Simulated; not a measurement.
# EuF2, a composed functional: a self-consistent calculation at fixed positions

Program: an electronic-structure code (development build), plane waves with its own PAW datasets. The cell is a known structure type with other elements put in, at an estimated volume. It was generated, and needn't be a real material.

## Input

Lengths are in Å, energies in eV and positions fractional. Keys for the starting density, mixing and convergence are left out.

```yaml
crystal:
  lattice:
    - [0.0, 2.84135808, 2.84135808]
    - [2.84135808, 0.0, 2.84135808]
    - [2.84135808, 2.84135808, 0.0]
  atoms:
    - { symbol: Eu, position: [0.0, 0.0, 0.0], spin: 7.0 }
    - { symbol: F, position: [0.25, 0.25, 0.25], spin: 0.0 }
    - { symbol: F, position: [0.75, 0.75, 0.75], spin: 0.0 }
kpoints:
  mp_grid: { grid: [6, 6, 6], shift: [0, 0, 0] }
magnetization:
  spin_polarized: true
scf:
  occupations: { method: fermi_dirac }
hamiltonian:
  pseudopotentials: { kind: paw }
  xc: { exchange: pbe, correlation: pbe, exx: { coeff: 0.145 } }
basis:
  ecutwfc: 420
```

## Result

- Free energy: -10389.3153 eV per cell, -3463.1051 eV per atom (its zero depends on the PAW datasets)
- Energy extrapolated to zero smearing: -10389.3153 eV per cell
- Valence electrons: 31
- k-points at the start of the run: 16
- Spin: collinear
- Total spin moment of the cell: about 7.0 μB

Electrons near each atom are the smooth valence density's integral over a sphere (radii in Å: Eu 1.40, F 0.96). The spheres may overlap, only waves up to 11 Å⁻¹ are summed, and the values aren't ionic charges. The spin moments are the program's own, from other spheres that don't overlap.

| Atom | Electrons | Spin moment, μB |
|---|---|---|
| Eu 1 | 14.92 | 6.76 |
| F 2 | 6.76 | 0.00 |
| F 3 | 6.76 | 0.00 |

Long-wave Fourier components of the smooth valence density, as its integral over the cell times exp(-iG·r), in electrons:

| h k l | d, Å | Re | Im |
|---|---|---|---|
| 0 1 0 | 3.281 | 10.7 | 0.00 |
| 1 0 0 | 3.281 | 10.7 | 0.00 |
| 0 0 1 | 3.281 | 10.7 | 0.00 |
| 1 1 1 | 3.281 | 10.7 | 0.00 |
| 0 1 1 | 2.841 | -1.37 | 0.00 |
| 1 0 1 | 2.841 | -1.37 | 0.00 |
| 1 1 0 | 2.841 | -1.37 | 0.00 |
| 0 1 -1 | 2.009 | 14.2 | 0.00 |
| 1 0 -1 | 2.009 | 14.2 | 0.00 |
| 1 1 2 | 2.009 | 14.2 | 0.00 |
| 1 2 1 | 2.009 | 14.2 | 0.00 |
| 1 -1 0 | 2.009 | 14.2 | 0.00 |
| 2 1 1 | 2.009 | 14.2 | 0.00 |
| 0 2 1 | 1.713 | 4.58 | 0.00 |

This state isn't known to be the ground state.
